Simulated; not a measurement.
# B4Mg4Ca2, PBE: a self-consistent calculation at fixed positions

Program: an electronic-structure code (development build), plane waves with its own PAW datasets. The cell is a known structure type with other elements put in, at an estimated volume. It was generated, and needn't be a real material.

## Input

Lengths are in Å, energies in eV and positions fractional. Keys for the starting density, mixing and convergence are left out.

```yaml
crystal:
  lattice:
    - [0.0, 4.689548, 2.977258]
    - [0.0, -4.689548, 2.977258]
    - [5.434242, 0.0, -2.977258]
  atoms:
    - { symbol: B, position: [0.3202, 0.6798, 0.0] }
    - { symbol: B, position: [0.6798, 0.3202, 0.0] }
    - { symbol: B, position: [0.4298, 0.5702, 0.5] }
    - { symbol: B, position: [0.0702, 0.9298, 0.5] }
    - { symbol: Mg, position: [0.371, 0.371, 0.742] }
    - { symbol: Mg, position: [0.629, 0.629, 0.258] }
    - { symbol: Mg, position: [0.379, 0.879, 0.758] }
    - { symbol: Mg, position: [0.121, 0.621, 0.242] }
    - { symbol: Ca, position: [0.0, 0.0, 0.0] }
    - { symbol: Ca, position: [0.75, 0.25, 0.5] }
kpoints:
  mp_grid: { grid: [4, 4, 4], shift: [0.0, 0.0, 0.0] }
magnetization:
  spin_polarized: false
scf:
  occupations: { method: tetrahedron }
  lower_state_search: "off"
hamiltonian:
  pseudopotentials: { kind: paw }
  xc: pbe
basis:
  ecutwfc: 420
```

## Result

- Free energy: -11943.7586 eV per cell, -1194.3759 eV per atom (its zero depends on the PAW datasets)
- Valence electrons: 72
- k-points at the start of the run: 18
- Spin: not polarised

Electrons near each atom are the smooth valence density's integral over a sphere (radii in Å: B 1.15, Mg 1.40, Ca 1.40). The spheres may overlap, only waves up to 11 Å⁻¹ are summed, and the values aren't ionic charges.

| Atom | Electrons |
|---|---|
| B 1 | 2.66 |
| B 2 | 2.66 |
| B 3 | 2.66 |
| B 4 | 2.66 |
| Mg 5 | 9.74 |
| Mg 6 | 9.74 |
| Mg 7 | 9.74 |
| Mg 8 | 9.74 |
| Ca 9 | 8.45 |
| Ca 10 | 8.45 |

Long-wave Fourier components of the smooth valence density, as its integral over the cell times exp(-iG·r), in electrons:

| h k l | d, Å | Re | Im |
|---|---|---|---|
| 0 1 0 | 4.563 | -6.05 | 6.05 |
| 0 1 -1 | 4.563 | -6.05 | -6.05 |
| 1 0 0 | 4.563 | -6.05 | -6.05 |
| 1 0 -1 | 4.563 | -6.05 | 6.05 |
| 1 -1 1 | 3.550 | 6.57 | 0.00 |
| 1 -1 -1 | 3.550 | 6.57 | 0.00 |
| 0 1 1 | 2.939 | 15.0 | 15.0 |
| 0 1 -2 | 2.939 | 15.0 | -15.0 |
| 1 0 1 | 2.939 | 15.0 | -15.0 |
| 1 0 -2 | 2.939 | 15.0 | 15.0 |
| 0 0 2 | 2.717 | -12.2 | 0.00 |
| 1 -2 0 | 2.682 | -2.05 | 2.05 |
| 1 -2 1 | 2.682 | -2.05 | -2.05 |
| 2 -1 0 | 2.682 | -2.05 | 2.05 |

This state isn't known to be the ground state.
